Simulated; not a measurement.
# NaBiCs2Cl6, a composed functional: a self-consistent calculation at fixed positions

Program: an electronic-structure code (development build), plane waves with its own PAW datasets. The cell is strained, with displaced atoms. It was generated, and needn't be a real material.

## Input

Lengths are in Å, energies in eV and positions fractional. Keys for the starting density, mixing and convergence are left out.

```yaml
crystal:
  lattice:
    - [0.010257, 5.296396, 5.33002]
    - [5.295671, 0.018352, 5.321925]
    - [5.301796, 5.294426, 0.012227]
  atoms:
    - { symbol: Na, position: [0.020541, 0.005644, 0.998912] }
    - { symbol: Bi, position: [0.507821, 0.47208, 0.512722] }
    - { symbol: Cs, position: [0.261717, 0.245797, 0.252577] }
    - { symbol: Cs, position: [0.750317, 0.758357, 0.732085] }
    - { symbol: Cl, position: [0.752346, 0.234019, 0.244322] }
    - { symbol: Cl, position: [0.240169, 0.769186, 0.243943] }
    - { symbol: Cl, position: [0.265284, 0.773175, 0.754268] }
    - { symbol: Cl, position: [0.753558, 0.261539, 0.744427] }
    - { symbol: Cl, position: [0.259912, 0.230959, 0.759702] }
    - { symbol: Cl, position: [0.757088, 0.729674, 0.271469] }
kpoints:
  mp_grid: { grid: [3, 3, 3], shift: [0.0, 0.5, 0.0] }
magnetization:
  spin_polarized: false
scf:
  occupations: { method: fermi_dirac }
hamiltonian:
  pseudopotentials: { kind: paw }
  xc: { exchange: rpw86, correlation: pbe }
basis:
  ecutwfc: 420
```

## Result

- Free energy: -32014.5684 eV per cell, -3201.4568 eV per atom (its zero depends on the PAW datasets)
- Energy extrapolated to zero smearing: -32014.5684 eV per cell
- Valence electrons: 84
- k-points at the start of the run: 14
- Spin: not polarised

Electrons near each atom are the smooth valence density's integral over a sphere (radii in Å: Na 1.40, Bi 1.40, Cs 1.40, Cl 1.28). The spheres may overlap, only waves up to 11 Å⁻¹ are summed, and the values aren't ionic charges.

| Atom | Electrons |
|---|---|
| Na 1 | 8.52 |
| Bi 2 | 12.59 |
| Cs 3 | 6.66 |
| Cs 4 | 6.66 |
| Cl 5 | 6.23 |
| Cl 6 | 6.23 |
| Cl 7 | 6.21 |
| Cl 8 | 6.25 |
| Cl 9 | 6.26 |
| Cl 10 | 6.22 |

Long-wave Fourier components of the smooth valence density, as the integral over the cell of the density times exp(-iG·r), in electrons:

| h k l | d, Å | Re | Im |
|---|---|---|---|
| 1 1 1 | 6.136 | -0.60 | -2.00 |
| 1 0 0 | 6.120 | -4.79 | -0.46 |
| 0 0 1 | 6.117 | -5.03 | 0.97 |
| 0 1 0 | 6.107 | -1.74 | -2.31 |
| 1 1 0 | 5.320 | 18.4 | -1.80 |
| 0 1 1 | 5.294 | 18.8 | 0.28 |
| 1 0 1 | 5.286 | 18.5 | -5.53 |
| 2 1 1 | 3.757 | 15.4 | -2.65 |
| 1 2 1 | 3.754 | 16.1 | -0.71 |
| 1 0 -1 | 3.751 | 16.0 | -1.44 |
| 1 1 2 | 3.746 | 16.0 | -1.50 |
| 0 1 -1 | 3.743 | 15.9 | 0.52 |
| 1 -1 0 | 3.735 | 15.7 | -5.38 |
| 2 2 1 | 3.210 | 0.78 | -4.04 |

This state isn't known to be the ground state.
